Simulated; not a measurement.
# Br6Ce2, PBE: a self-consistent calculation at fixed positions

Program: an electronic-structure code (development build), plane waves with its own PAW datasets. The cell is a known structure type with other elements put in, at an estimated volume. It was generated, and needn't be a real material.

## Input

Lengths are in Å, energies in eV and positions fractional. Keys for the starting density, mixing and convergence are left out.

```yaml
crystal:
  lattice:
    - [6.91261, 0.0, 0.0]
    - [-3.456305, 5.986503, 0.0]
    - [-3.456305, 1.995501, 6.426555]
  atoms:
    - { symbol: Br, position: [0.07123, 0.58246, 0.24936] }
    - { symbol: Br, position: [0.41754, 0.23941, 0.24936] }
    - { symbol: Br, position: [0.76059, 0.92877, 0.24936] }
    - { symbol: Br, position: [0.92877, 0.41754, 0.75064] }
    - { symbol: Br, position: [0.58246, 0.76059, 0.75064] }
    - { symbol: Br, position: [0.23941, 0.07123, 0.75064] }
    - { symbol: Ce, position: [0.16627, 0.83373, 0.49881] }
    - { symbol: Ce, position: [0.83373, 0.16627, 0.50119] }
kpoints:
  mp_grid: { grid: [3, 3, 3], shift: [0.0, 0.0, 0.5] }
magnetization:
  spin_polarized: false
scf:
  occupations: { method: fermi_dirac }
  lower_state_search: "off"
hamiltonian:
  pseudopotentials: { kind: paw }
  xc: pbe
basis:
  ecutwfc: 420
```

## Result

- Free energy: -29863.9178 eV per cell, -3732.9897 eV per atom (its zero depends on the PAW datasets)
- Energy extrapolated to zero smearing: -29863.6132 eV per cell
- Valence electrons: 66
- k-points at the start of the run: 6
- Spin: not polarised

Electrons near each atom are the smooth valence density's integral over a sphere (radii in Å: Br 1.40, Ce 1.40). The spheres may overlap, only waves up to 11 Å⁻¹ are summed, and the values aren't ionic charges.

| Atom | Electrons |
|---|---|
| Br 1 | 6.16 |
| Br 2 | 6.16 |
| Br 3 | 6.16 |
| Br 4 | 6.16 |
| Br 5 | 6.16 |
| Br 6 | 6.16 |
| Ce 7 | 9.44 |
| Ce 8 | 9.44 |

Long-wave Fourier components of the smooth valence density, as its integral over the cell times exp(-iG·r), in electrons:

| h k l | d, Å | Re | Im |
|---|---|---|---|
| 0 0 1 | 6.427 | -18.6 | 0.00 |
| 0 1 0 | 5.717 | 9.91 | 0.00 |
| 1 0 0 | 5.717 | 9.91 | 0.00 |
| 1 -1 -1 | 5.717 | 9.91 | 0.00 |
| 0 1 1 | 5.086 | -8.81 | 0.00 |
| 1 0 -1 | 5.086 | -8.81 | 0.00 |
| 1 -1 0 | 5.086 | -8.81 | 0.00 |
| 0 1 -1 | 3.754 | -5.79 | 0.00 |
| 1 0 1 | 3.754 | -5.79 | 0.00 |
| 1 -1 -2 | 3.754 | -5.79 | 0.00 |
| 1 1 0 | 3.456 | 0.59 | 0.00 |
| 1 -2 -1 | 3.456 | 0.59 | 0.00 |
| 2 -1 -1 | 3.456 | 0.59 | 0.00 |
| 0 1 2 | 3.242 | 4.41 | 0.00 |

This state isn't known to be the ground state.
